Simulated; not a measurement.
# GdPbAu, r2SCAN: a self-consistent calculation at fixed positions

Program: an electronic-structure code (development build), plane waves with its own PAW datasets. The cell matches entry 1510160 of the Crystallography Open Database, at 0.981 times its volume per atom.

## Input

Lengths are in Å, energies in eV and positions fractional. Keys for the starting density, mixing and convergence are left out.

```yaml
crystal:
  lattice:
    - [0.0, 3.366061, 3.366061]
    - [3.366061, 0.0, 3.366061]
    - [3.366061, 3.366061, 0.0]
  atoms:
    - { symbol: Gd, position: [0.5, 0.5, 0.5] }
    - { symbol: Pb, position: [0.0, 0.0, 0.0] }
    - { symbol: Au, position: [0.25, 0.25, 0.25] }
kpoints:
  mp_grid: { grid: [5, 5, 5], shift: [0.0, 0.0, 0.0] }
magnetization:
  spin_polarized: false
scf:
  occupations: { method: fermi_dirac }
  lower_state_search: standard
hamiltonian:
  pseudopotentials: { kind: paw }
  xc: r2scan
basis:
  ecutwfc: 500
```

## Result

- Free energy: -34424.8369 eV per cell, -11474.9456 eV per atom (its zero depends on the PAW datasets)
- Energy extrapolated to zero smearing: -34424.7581 eV per cell
- Valence electrons: 51
- k-points at the start of the run: 63 (the crystal's symmetry wasn't imposed)
- Spin: not polarised

Electrons near each atom are the smooth valence density's integral over a sphere (radii in Å: Gd 1.40, Pb 1.40, Au 1.40). The spheres may overlap, only waves up to 11 Å⁻¹ are summed, and the values aren't ionic charges.

| Atom | Electrons |
|---|---|
| Gd 1 | 15.88 |
| Pb 2 | 12.19 |
| Au 3 | 18.06 |

Long-wave Fourier components of the smooth valence density, as the integral over the cell of the density times exp(-iG·r), in electrons:

| h k l | d, Å | Re | Im |
|---|---|---|---|
| 0 0 1 | 3.887 | -3.21 | -14.2 |
| 0 1 0 | 3.887 | -3.21 | -14.2 |
| 1 0 0 | 3.887 | -3.21 | -14.2 |
| 1 1 1 | 3.887 | -3.21 | 14.2 |
| 0 1 1 | 3.366 | 7.03 | 0.00 |
| 1 0 1 | 3.366 | 7.03 | 0.00 |
| 1 1 0 | 3.366 | 7.03 | 0.00 |
| 0 1 -1 | 2.380 | 23.1 | 0.00 |
| 1 0 -1 | 2.380 | 23.1 | 0.00 |
| 1 1 2 | 2.380 | 23.1 | 0.00 |
| 1 2 1 | 2.380 | 23.1 | 0.00 |
| 1 -1 0 | 2.380 | 23.1 | 0.00 |
| 2 1 1 | 2.380 | 23.1 | 0.00 |
| 0 1 2 | 2.030 | -2.45 | 7.13 |

This state isn't known to be the ground state. Spin polarisation was switched off, and a magnetic state may lie much lower.
